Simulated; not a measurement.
# Ba2Co2S4, r2SCAN +U: a self-consistent calculation at fixed positions

Program: an electronic-structure code (development build), plane waves with its own PAW datasets. The cell matches entry 1005016 of the Crystallography Open Database, at 1.034 times its volume per atom.

## Input

Lengths are in Å, energies in eV and positions fractional. Keys for the starting density, mixing and convergence are left out.

```yaml
crystal:
  lattice:
    - [3.25676151, 3.28269911, 0.0]
    - [3.25676151, -3.28269911, 0.0]
    - [0.0, 0.0, -9.0408464]
  atoms:
    - { symbol: Ba, position: [0.25, 0.75, 0.8019] }
    - { symbol: Ba, position: [0.75, 0.25, 0.1981] }
    - { symbol: Co, position: [0.25, 0.75, 0.4068], spin: 3.0 }
    - { symbol: Co, position: [0.75, 0.25, 0.5932], spin: -3.0 }
    - { symbol: S, position: [0.25, 0.75, 0.1504] }
    - { symbol: S, position: [0.75, 0.25, 0.8496] }
    - { symbol: S, position: [0.75, 0.75, 0.5] }
    - { symbol: S, position: [0.25, 0.25, 0.5] }
kpoints:
  mp_grid: { grid: [4, 4, 2], shift: [0.5, 0.5, 0.5] }
magnetization:
  spin_polarized: true
scf:
  occupations: { method: fermi_dirac }
hamiltonian:
  pseudopotentials: { kind: paw }
  xc: r2scan
  hubbard:
    projectors: all-electron-ortho-atomic
    sites: [{ species: Co, l: d, u_eff: 1.48 }]
basis:
  ecutwfc: 500
```

## Result

- Free energy: -25825.5381 eV per cell, -3228.1923 eV per atom (its zero depends on the PAW datasets)
- Energy extrapolated to zero smearing: -25825.5321 eV per cell
- Valence electrons: 78
- k-points at the start of the run: 6
- Spin: collinear
- Total spin moment of the cell: about 0.0 μB

Electrons near each atom are the smooth valence density's integral over a sphere (radii in Å: Ba 1.40, Co 1.39, S 1.32). The spheres may overlap, only waves up to 11 Å⁻¹ are summed, and the values aren't ionic charges. The spin moments are the program's own, from other spheres that don't overlap.

| Atom | Electrons | Spin moment, μB |
|---|---|---|
| Ba 1 | 7.31 | 0.01 |
| Ba 2 | 7.31 | -0.01 |
| Co 3 | 16.28 | 2.48 |
| Co 4 | 16.28 | -2.48 |
| S 5 | 5.38 | 0.04 |
| S 6 | 5.38 | -0.04 |
| S 7 | 5.47 | 0.00 |
| S 8 | 5.47 | 0.00 |

Long-wave Fourier components of the smooth valence density, as its integral over the cell times exp(-iG·r), in electrons:

| h k l | d, Å | Re | Im |
|---|---|---|---|
| 0 0 1 | 9.041 | -26.1 | 0.00 |
| 0 0 2 | 4.520 | 7.82 | 0.00 |
| 1 0 1 | 4.117 | -12.1 | 0.00 |
| 1 0 -1 | 4.117 | 12.1 | 0.00 |
| 0 1 1 | 4.117 | 12.1 | 0.00 |
| 0 1 -1 | 4.117 | -12.1 | 0.00 |
| 1 -1 0 | 3.283 | -33.8 | 0.00 |
| 1 1 0 | 3.257 | 33.7 | 0.00 |
| 0 1 2 | 3.232 | -22.7 | 0.00 |
| 0 1 -2 | 3.232 | 22.7 | 0.00 |
| 1 0 2 | 3.232 | 22.7 | 0.00 |
| 1 0 -2 | 3.232 | -22.7 | 0.00 |
| 1 -1 1 | 3.086 | 9.82 | 0.00 |
| 1 -1 -1 | 3.086 | 9.82 | 0.00 |

This state isn't known to be the ground state.
